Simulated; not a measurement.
# BiAgHf2Cl6, a composed functional: a self-consistent calculation at fixed positions

Program: an electronic-structure code (development build), plane waves with its own PAW datasets. The cell is a known structure type with other elements put in, at an estimated volume. It was generated, and needn't be a real material.

## Input

Lengths are in Å, energies in eV and positions fractional. Keys for the starting density, mixing and convergence are left out.

```yaml
crystal:
  lattice:
    - [0.0, 5.111289, 5.111289]
    - [5.111289, 0.0, 5.111289]
    - [5.111289, 5.111289, 0.0]
  atoms:
    - { symbol: Bi, position: [0.0, 0.0, 0.0] }
    - { symbol: Ag, position: [0.5, 0.5, 0.5] }
    - { symbol: Hf, position: [0.75, 0.75, 0.75] }
    - { symbol: Hf, position: [0.25, 0.25, 0.25] }
    - { symbol: Cl, position: [0.7522, 0.7522, 0.2478] }
    - { symbol: Cl, position: [0.2478, 0.2478, 0.7522] }
    - { symbol: Cl, position: [0.2478, 0.7522, 0.7522] }
    - { symbol: Cl, position: [0.7522, 0.2478, 0.2478] }
    - { symbol: Cl, position: [0.7522, 0.2478, 0.7522] }
    - { symbol: Cl, position: [0.2478, 0.7522, 0.2478] }
kpoints:
  mp_grid: { grid: [2, 2, 2], shift: [0, 0, 0] }
magnetization:
  spin_polarized: false
scf:
  occupations: { method: fermi_dirac }
hamiltonian:
  pseudopotentials: { kind: paw }
  xc:
    exchange: pbe
    correlation: pbe
    exx: { coeff: 0.376, omega: 0.304 }
basis:
  ecutwfc: 420
```

## Result

The hybrid ran on the mesh above. Its free energy and density were then corrected to a 3×3×3 mesh, by adding the change that a PBE run showed between the two meshes.

- Free energy: -57919.5651 eV per cell, -5791.9565 eV per atom (its zero depends on the PAW datasets)
- Valence electrons: 128
- k-points at the start of the run: 3
- Spin: not polarised

Electrons near each atom are the smooth valence density's integral over a sphere (radii in Å: Bi 1.40, Ag 1.40, Hf 1.40, Cl 1.28). The spheres may overlap, only waves up to 11 Å⁻¹ are summed, and the values aren't ionic charges.

| Atom | Electrons |
|---|---|
| Bi 1 | 12.83 |
| Ag 2 | 18.08 |
| Hf 3 | 23.32 |
| Hf 4 | 23.32 |
| Cl 5 | 6.28 |
| Cl 6 | 6.28 |
| Cl 7 | 6.28 |
| Cl 8 | 6.28 |
| Cl 9 | 6.28 |
| Cl 10 | 6.28 |

Long-wave Fourier components of the smooth valence density, as its integral over the cell times exp(-iG·r), in electrons:

| h k l | d, Å | Re | Im |
|---|---|---|---|
| 0 0 1 | 5.902 | -4.20 | 0.00 |
| 0 1 0 | 5.902 | -4.20 | 0.00 |
| 1 0 0 | 5.902 | -4.20 | 0.00 |
| 1 1 1 | 5.902 | -4.20 | 0.00 |
| 0 1 1 | 5.111 | -4.79 | 0.00 |
| 1 0 1 | 5.111 | -4.79 | 0.00 |
| 1 1 0 | 5.111 | -4.79 | 0.00 |
| 1 1 2 | 3.614 | 52.7 | 0.00 |
| 1 2 1 | 3.614 | 52.7 | 0.00 |
| 1 -1 0 | 3.614 | 52.7 | 0.00 |
| 2 1 1 | 3.614 | 52.7 | 0.00 |
| 0 1 -1 | 3.614 | 52.7 | 0.00 |
| 1 0 -1 | 3.614 | 52.7 | 0.00 |
| 0 1 2 | 3.082 | -5.00 | 0.00 |

This state isn't known to be the ground state.
